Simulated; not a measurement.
# La2Ru2AlC, PBE: a self-consistent calculation at fixed positions

Program: an electronic-structure code (development build), plane waves with its own PAW datasets. The cell is a known structure type with other elements put in, then strained and with its atoms displaced. It was generated, and needn't be a real material.

## Input

Lengths are in Å, energies in eV and positions fractional. Keys for the starting density, mixing and convergence are left out.

```yaml
crystal:
  lattice:
    - [-2.148129, 3.143517, 4.67378]
    - [4.303569, 0.000904, 0.002757]
    - [2.14945, 3.148897, -4.676791]
  atoms:
    - { symbol: La, position: [0.19091, 0.687163, 0.818308] }
    - { symbol: La, position: [0.810383, 0.306289, 0.192387] }
    - { symbol: Ru, position: [0.297849, 0.994749, 0.293638] }
    - { symbol: Ru, position: [0.708795, 0.997324, 0.71029] }
    - { symbol: Al, position: [0.503812, 0.500054, 0.499225] }
    - { symbol: C, position: [0.992338, 0.999047, 0.994643] }
kpoints:
  mp_grid: { grid: [4, 5, 4], shift: [0.5, 0.5, 0.0] }
magnetization:
  spin_polarized: false
scf:
  occupations: { method: fermi_dirac }
  lower_state_search: "off"
hamiltonian:
  pseudopotentials: { kind: paw }
  xc: pbe
basis:
  ecutwfc: 420
```

## Result

- Free energy: -25048.0324 eV per cell, -4174.6721 eV per atom (its zero depends on the PAW datasets)
- Energy extrapolated to zero smearing: -25047.9627 eV per cell
- Valence electrons: 61
- k-points at the start of the run: 40
- Spin: not polarised

Electrons near each atom are the smooth valence density's integral over a sphere (radii in Å: La 1.40, Ru 1.40, Al 1.40, C 1.06). The spheres may overlap, only waves up to 11 Å⁻¹ are summed, and the values aren't ionic charges.

| Atom | Electrons |
|---|---|
| La 1 | 8.21 |
| La 2 | 8.21 |
| Ru 3 | 15.50 |
| Ru 4 | 15.66 |
| Al 5 | 2.38 |
| C 6 | 4.11 |

Long-wave Fourier components of the smooth valence density, as its integral over the cell times exp(-iG·r), in electrons:

| h k l | d, Å | Re | Im |
|---|---|---|---|
| 0 0 1 | 5.223 | 0.43 | -0.02 |
| 1 0 0 | 5.219 | -0.33 | 0.33 |
| 1 0 -1 | 4.677 | 20.8 | -0.52 |
| 0 1 0 | 3.912 | 21.1 | 0.52 |
| 1 -1 -1 | 3.908 | 20.8 | -0.78 |
| 0 1 1 | 3.553 | -12.3 | 0.17 |
| 1 -1 0 | 3.551 | -13.0 | 0.64 |
| 1 0 1 | 3.146 | -5.69 | 0.46 |
| 0 1 -1 | 2.831 | 2.99 | 0.03 |
| 1 1 0 | 2.830 | 3.05 | 0.18 |
| 1 -1 -2 | 2.828 | 3.47 | 0.23 |
| 2 -1 -1 | 2.826 | 2.34 | 0.43 |
| 1 0 -2 | 2.795 | -8.94 | -0.45 |
| 2 0 -1 | 2.793 | -9.82 | 0.15 |

This state isn't known to be the ground state.
